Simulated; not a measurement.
# Cs3Se2O8H, a composed functional: a self-consistent calculation at fixed positions

Program: an electronic-structure code (development build), plane waves with its own PAW datasets. The cell is disordered. It was generated, and needn't be a real material.

## Input

Lengths are in Å, energies in eV and positions fractional. Keys for the starting density, mixing and convergence are left out.

```yaml
crystal:
  lattice:
    - [7.823278, 0.235308, 0.605297]
    - [-0.263516, 5.394074, -0.165257]
    - [0.102692, 0.47153, 6.781996]
  atoms:
    - { symbol: Cs, position: [0.257987, 0.178252, 0.195342] }
    - { symbol: Cs, position: [0.009938, 0.663416, 0.559053] }
    - { symbol: Cs, position: [0.70954, 0.150028, 0.870621] }
    - { symbol: Se, position: [0.838673, 0.646771, 0.110667] }
    - { symbol: Se, position: [0.806424, 0.2246, 0.332775] }
    - { symbol: O, position: [0.387736, 0.85307, 0.870577] }
    - { symbol: O, position: [0.498632, 0.783947, 0.337175] }
    - { symbol: O, position: [0.40764, 0.684468, 0.109389] }
    - { symbol: O, position: [0.44546, 0.421136, 0.501645] }
    - { symbol: O, position: [0.34997, 0.590478, 0.714742] }
    - { symbol: O, position: [0.038375, 0.921202, 0.932825] }
    - { symbol: O, position: [0.128902, 0.64813, 0.042068] }
    - { symbol: O, position: [0.118329, 0.154957, 0.735972] }
    - { symbol: H, position: [0.929167, 0.9835, 0.160311] }
kpoints:
  mp_grid: { grid: [3, 4, 3], shift: [0.5, 0.5, 0.0] }
magnetization:
  spin_polarized: false
scf:
  occupations: { method: gaussian, width: 0.0115 }
  lower_state_search: "off"
hamiltonian:
  pseudopotentials: { kind: paw }
  xc:
    exchange: { pbe: { weight: 1.0, kappa: 0.711, mu: 0.2285 } }
    correlation: pbesol
basis:
  ecutwfc: 420
```

## Result

- Free energy: -32561.2884 eV per cell, -2325.8063 eV per atom (its zero depends on the PAW datasets)
- Energy extrapolated to zero smearing: -32561.2877 eV per cell
- Valence electrons: 108
- k-points at the start of the run: 18
- Spin: not polarised

Electrons near each atom are the smooth valence density's integral over a sphere (radii in Å: Cs 1.40, Se 1.40, O 0.95, H 0.66). The spheres may overlap, only waves up to 11 Å⁻¹ are summed, and the values aren't ionic charges.

| Atom | Electrons |
|---|---|
| Cs 1 | 6.71 |
| Cs 2 | 6.70 |
| Cs 3 | 6.71 |
| Se 4 | 14.72 |
| Se 5 | 14.80 |
| O 6 | 5.22 |
| O 7 | 5.18 |
| O 8 | 5.23 |
| O 9 | 5.19 |
| O 10 | 5.18 |
| O 11 | 5.33 |
| O 12 | 5.28 |
| O 13 | 5.25 |
| H 14 | 0.51 |

Long-wave Fourier components of the smooth valence density, as its integral over the cell times exp(-iG·r), in electrons:

| h k l | d, Å | Re | Im |
|---|---|---|---|
| 1 0 0 | 7.813 | 9.10 | 3.26 |
| 0 0 1 | 6.764 | 13.5 | -14.0 |
| 0 1 0 | 5.397 | -4.71 | 9.31 |
| 1 0 1 | 5.372 | 24.7 | -3.00 |
| 1 0 -1 | 4.889 | -10.1 | -0.08 |
| 1 -1 0 | 4.493 | -7.19 | 2.35 |
| 1 1 0 | 4.390 | 13.5 | -2.95 |
| 0 1 1 | 4.304 | 3.57 | 23.7 |
| 0 1 -1 | 4.138 | 5.86 | 12.5 |
| 2 0 0 | 3.906 | -3.90 | 22.5 |
| 1 1 1 | 3.836 | -14.3 | 3.75 |
| 1 -1 1 | 3.780 | -2.13 | -5.42 |
| 1 -1 -1 | 3.707 | 1.76 | -14.3 |
| 1 1 -1 | 3.546 | -1.98 | -7.09 |

This state isn't known to be the ground state.
